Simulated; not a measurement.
# H3I3, a composed functional: a self-consistent calculation at fixed positions

Program: an electronic-structure code (development build), plane waves with its own PAW datasets. The cell is a slab in vacuum. It was generated, and needn't be a real material.

## Input

Lengths are in Å, energies in eV and positions fractional. Keys for the starting density, mixing and convergence are left out.

```yaml
crystal:
  lattice:
    - [4.17508, 0.0, 0.0]
    - [2.136242, 3.612726, 0.0]
    - [0.0, 0.0, 25.30051311]
  atoms:
    - { symbol: H, position: [0.113781, 0.058531, 0.33596157] }
    - { symbol: H, position: [0.408673, 0.396564, 0.46789888] }
    - { symbol: H, position: [0.696904, 0.762087, 0.595944] }
    - { symbol: I, position: [0.704531, 0.780519, 0.40047945] }
    - { symbol: I, position: [0.014544, 0.159682, 0.53281983] }
    - { symbol: I, position: [0.388809, 0.419572, 0.66403844] }
kpoints:
  mp_grid: { grid: [5, 5, 1], shift: [0.5, 0.0, 0.0] }
magnetization:
  spin_polarized: false
scf:
  occupations: { method: fermi_dirac }
  lower_state_search: "off"
hamiltonian:
  pseudopotentials: { kind: paw }
  xc: { exchange: pbe, correlation: none }
efield:
  axis: 3
  dipole_correction: true
basis:
  ecutwfc: 420
```

## Result

- Free energy: -22344.1248 eV per cell, -3724.0208 eV per atom (its zero depends on the PAW datasets)
- Energy extrapolated to zero smearing: -22344.0516 eV per cell
- Valence electrons: 54
- k-points at the start of the run: 13
- Spin: not polarised

Electrons near each atom are the smooth valence density's integral over a sphere (radii in Å: H 0.66, I 1.40). The spheres may overlap, only waves up to 11 Å⁻¹ are summed, and the values aren't ionic charges.

| Atom | Electrons |
|---|---|
| H 1 | 0.42 |
| H 2 | 0.42 |
| H 3 | 0.41 |
| I 4 | 14.84 |
| I 5 | 14.88 |
| I 6 | 14.86 |

Long-wave Fourier components of the smooth valence density, as the integral over the cell of the density times exp(-iG·r), in electrons:

| h k l | d, Å | Re | Im |
|---|---|---|---|
| 0 0 1 | 25.300 | -41.1 | 7.56 |
| 0 0 2 | 12.650 | 13.2 | -5.14 |
| 0 0 3 | 8.434 | 8.00 | -4.77 |
| 0 0 4 | 6.325 | -10.6 | 9.58 |
| 0 0 5 | 5.060 | 0.83 | -0.67 |
| 0 0 6 | 4.217 | 6.73 | -17.0 |
| 1 1 0 | 3.636 | -2.14 | -0.69 |
| 0 0 7 | 3.614 | -4.83 | 29.9 |
| 0 1 0 | 3.613 | -1.59 | -4.05 |
| 1 1 1 | 3.599 | -5.93 | 15.9 |
| 1 1 -1 | 3.599 | 10.2 | -5.48 |
| 1 0 0 | 3.594 | -0.90 | 2.41 |
| 0 1 1 | 3.576 | 10.2 | -5.81 |
| 0 1 -1 | 3.576 | -15.2 | 12.3 |

This state isn't known to be the ground state.
